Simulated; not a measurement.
# HLu, a composed functional: a self-consistent calculation at fixed positions

Program: an electronic-structure code (development build), plane waves with its own PAW datasets. The cell is a known structure type with other elements put in, then strained and with its atoms displaced. It was generated, and needn't be a real material.

## Input

Lengths are in Å, energies in eV and positions fractional. Keys for the starting density, mixing and convergence are left out.

```yaml
crystal:
  lattice:
    - [3.066667, 0.042382, 0.034819]
    - [0.042382, 3.104876, -0.010008]
    - [0.034819, -0.010008, 3.117289]
  atoms:
    - { symbol: H, position: [0.467778, 0.53162, 0.483687] }
    - { symbol: Lu, position: [0.050131, 0.022016, 0.013068] }
kpoints:
  mp_grid: { grid: [4, 4, 4], shift: [0, 0, 0] }
magnetization:
  spin_polarized: false
scf:
  occupations: { method: cold, width: 0.154 }
hamiltonian:
  pseudopotentials: { kind: paw }
  xc:
    exchange: pbe
    correlation: pbe
    exx: { coeff: 0.283, omega: 0.316 }
basis:
  ecutwfc: 420
```

## Result

The hybrid ran on the mesh above. Its free energy and density were then corrected to a 6×6×6 mesh, by adding the change that a PBE run showed between the two meshes.

- Free energy: -14747.2940 eV per cell, -7373.6470 eV per atom (its zero depends on the PAW datasets)
- Valence electrons: 26
- k-points at the start of the run: 36
- Spin: not polarised

Electrons near each atom are the smooth valence density's integral over a sphere (radii in Å: H 0.66, Lu 1.40). The spheres may overlap, only waves up to 11 Å⁻¹ are summed, and the values aren't ionic charges.

| Atom | Electrons |
|---|---|
| H 1 | 0.57 |
| Lu 2 | 23.01 |

Long-wave Fourier components of the smooth valence density, as its integral over the cell times exp(-iG·r), in electrons:

| h k l | d, Å | Re | Im |
|---|---|---|---|
| 0 0 1 | 3.117 | 16.8 | -1.52 |
| 0 1 0 | 3.104 | 16.7 | -2.27 |
| 1 0 0 | 3.065 | 15.8 | -5.54 |
| 1 1 0 | 2.212 | 12.9 | -6.04 |
| 1 0 1 | 2.211 | 13.1 | -5.16 |
| 0 1 -1 | 2.207 | 14.2 | -0.93 |
| 0 1 1 | 2.192 | 13.9 | -3.05 |
| 1 0 -1 | 2.161 | 13.6 | -3.06 |
| 1 -1 0 | 2.151 | 13.7 | -2.18 |
| 1 1 1 | 1.813 | 9.37 | -5.78 |
| 1 1 -1 | 1.794 | 10.0 | -4.00 |
| 1 -1 1 | 1.788 | 10.4 | -2.98 |
| 1 -1 -1 | 1.754 | 10.4 | -1.11 |
| 0 0 2 | 1.558 | 9.30 | -1.45 |

This state isn't known to be the ground state.
